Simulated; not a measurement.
# Ga18N17, PBE: a self-consistent calculation at fixed positions

Program: an electronic-structure code (development build), plane waves with its own PAW datasets. The cell is a crystal's, with a point defect. It was generated, and needn't be a real material.

## Input

Lengths are in Å, energies in eV and positions fractional. Keys for the starting density, mixing and convergence are left out.

```yaml
crystal:
  lattice:
    - [9.65039848, 0.0, 0.0]
    - [-4.82519924, 8.35749024, 0.0]
    - [0.0, 0.0, 5.19513118]
  atoms:
    - { symbol: Ga, position: [0.111111111, 0.888888889, 0.0] }
    - { symbol: Ga, position: [0.111111111, 0.222222222, 0.0] }
    - { symbol: Ga, position: [0.111111111, 0.555555556, 0.0], spin: 0.25 }
    - { symbol: Ga, position: [0.444444444, 0.888888889, 0.0] }
    - { symbol: Ga, position: [0.444444444, 0.222222222, 0.0] }
    - { symbol: Ga, position: [0.444444444, 0.555555556, 0.0] }
    - { symbol: Ga, position: [0.777777778, 0.888888889, 0.0] }
    - { symbol: Ga, position: [0.777777778, 0.222222222, 0.0], spin: 0.25 }
    - { symbol: Ga, position: [0.777777778, 0.555555556, 0.0], spin: 0.25 }
    - { symbol: Ga, position: [0.222222222, 0.777777778, 0.5] }
    - { symbol: Ga, position: [0.222222222, 0.111111111, 0.5] }
    - { symbol: Ga, position: [0.222222222, 0.444444444, 0.5] }
    - { symbol: Ga, position: [0.555555556, 0.777777778, 0.5] }
    - { symbol: Ga, position: [0.555555556, 0.111111111, 0.5] }
    - { symbol: Ga, position: [0.555555556, 0.444444444, 0.5] }
    - { symbol: Ga, position: [0.888888889, 0.777777778, 0.5] }
    - { symbol: Ga, position: [0.888888889, 0.111111111, 0.5] }
    - { symbol: Ga, position: [0.888888889, 0.444444444, 0.5], spin: 0.25 }
    - { symbol: "N", position: [0.111111111, 0.888888889, 0.379] }
    - { symbol: "N", position: [0.111111111, 0.222222222, 0.379] }
    - { symbol: "N", position: [0.111111111, 0.555555556, 0.379] }
    - { symbol: "N", position: [0.444444444, 0.888888889, 0.379] }
    - { symbol: "N", position: [0.444444444, 0.222222222, 0.379] }
    - { symbol: "N", position: [0.444444444, 0.555555556, 0.379] }
    - { symbol: "N", position: [0.777777778, 0.888888889, 0.379] }
    - { symbol: "N", position: [0.777777778, 0.222222222, 0.379] }
    - { symbol: "N", position: [0.777777778, 0.555555556, 0.379] }
    - { symbol: "N", position: [0.222222222, 0.777777778, 0.879] }
    - { symbol: "N", position: [0.222222222, 0.111111111, 0.879] }
    - { symbol: "N", position: [0.222222222, 0.444444444, 0.879] }
    - { symbol: "N", position: [0.555555556, 0.777777778, 0.879] }
    - { symbol: "N", position: [0.555555556, 0.111111111, 0.879] }
    - { symbol: "N", position: [0.555555556, 0.444444444, 0.879] }
    - { symbol: "N", position: [0.888888889, 0.777777778, 0.879] }
    - { symbol: "N", position: [0.888888889, 0.111111111, 0.879] }
kpoints:
  mp_grid: { grid: [2, 2, 4], shift: [0.0, 0.0, 0.5] }
magnetization:
  spin_polarized: true
scf:
  occupations: { method: gaussian, width: 0.0552 }
hamiltonian:
  pseudopotentials: { kind: paw }
  xc: pbe
basis:
  ecutwfc: 420
```

## Result

- Free energy: -74634.9636 eV per cell, -2132.4275 eV per atom (its zero depends on the PAW datasets)
- Energy extrapolated to zero smearing: -74634.9623 eV per cell
- Valence electrons: 319
- k-points at the start of the run: 4
- Spin: collinear, with every site's spin moment under 0.01 μB

Electrons near each atom are the smooth valence density's integral over a sphere (radii in Å: Ga 1.40, N 1.02). The spheres may overlap, only waves up to 11 Å⁻¹ are summed, and the values aren't ionic charges.

| Atom | Electrons |
|---|---|
| Ga 1 | 12.88 |
| Ga 2 | 12.88 |
| Ga 3 | 12.58 |
| Ga 4 | 12.88 |
| Ga 5 | 12.88 |
| Ga 6 | 12.88 |
| Ga 7 | 12.88 |
| Ga 8 | 12.58 |
| Ga 9 | 12.58 |
| Ga 10 | 12.88 |
| Ga 11 | 12.88 |
| Ga 12 | 12.88 |
| Ga 13 | 12.89 |
| Ga 14 | 12.88 |
| Ga 15 | 12.88 |
| Ga 16 | 12.88 |
| Ga 17 | 12.88 |
| Ga 18 | 12.57 |
| N 19 | 4.99 |
| N 20 | 4.99 |
| N 21 | 4.97 |
| N 22 | 4.98 |
| N 23 | 4.98 |
| N 24 | 4.98 |
| N 25 | 4.98 |
| N 26 | 4.97 |
| N 27 | 4.97 |
| N 28 | 4.97 |
| N 29 | 4.98 |
| N 30 | 4.97 |
| N 31 | 4.99 |
| N 32 | 4.97 |
| N 33 | 4.97 |
| N 34 | 4.97 |
| N 35 | 4.97 |

Long-wave Fourier components of the smooth valence density, as its integral over the cell times exp(-iG·r), in electrons:

| h k l | d, Å | Re | Im |
|---|---|---|---|
| 0 1 0 | 8.357 | 4.51 | 1.63 |
| 1 0 0 | 8.357 | -3.66 | -3.09 |
| 1 -1 0 | 8.357 | 4.51 | 1.63 |
| 0 0 1 | 5.195 | -3.17 | -3.01 |
| 2 -1 0 | 4.825 | 2.16 | 3.73 |
| 1 1 0 | 4.825 | 2.16 | 3.73 |
| 1 -2 0 | 4.825 | -4.31 | 0.00 |
| 0 1 1 | 4.412 | 1.84 | 3.72 |
| 0 1 -1 | 4.412 | 3.82 | -1.66 |
| 1 0 1 | 4.412 | -0.47 | -4.14 |
| 1 0 -1 | 4.412 | -4.14 | 0.27 |
| 1 -1 1 | 4.412 | 1.84 | 3.72 |
| 1 -1 -1 | 4.412 | 3.82 | -1.66 |
| 0 2 0 | 4.179 | -3.21 | -2.60 |

This state isn't known to be the ground state.
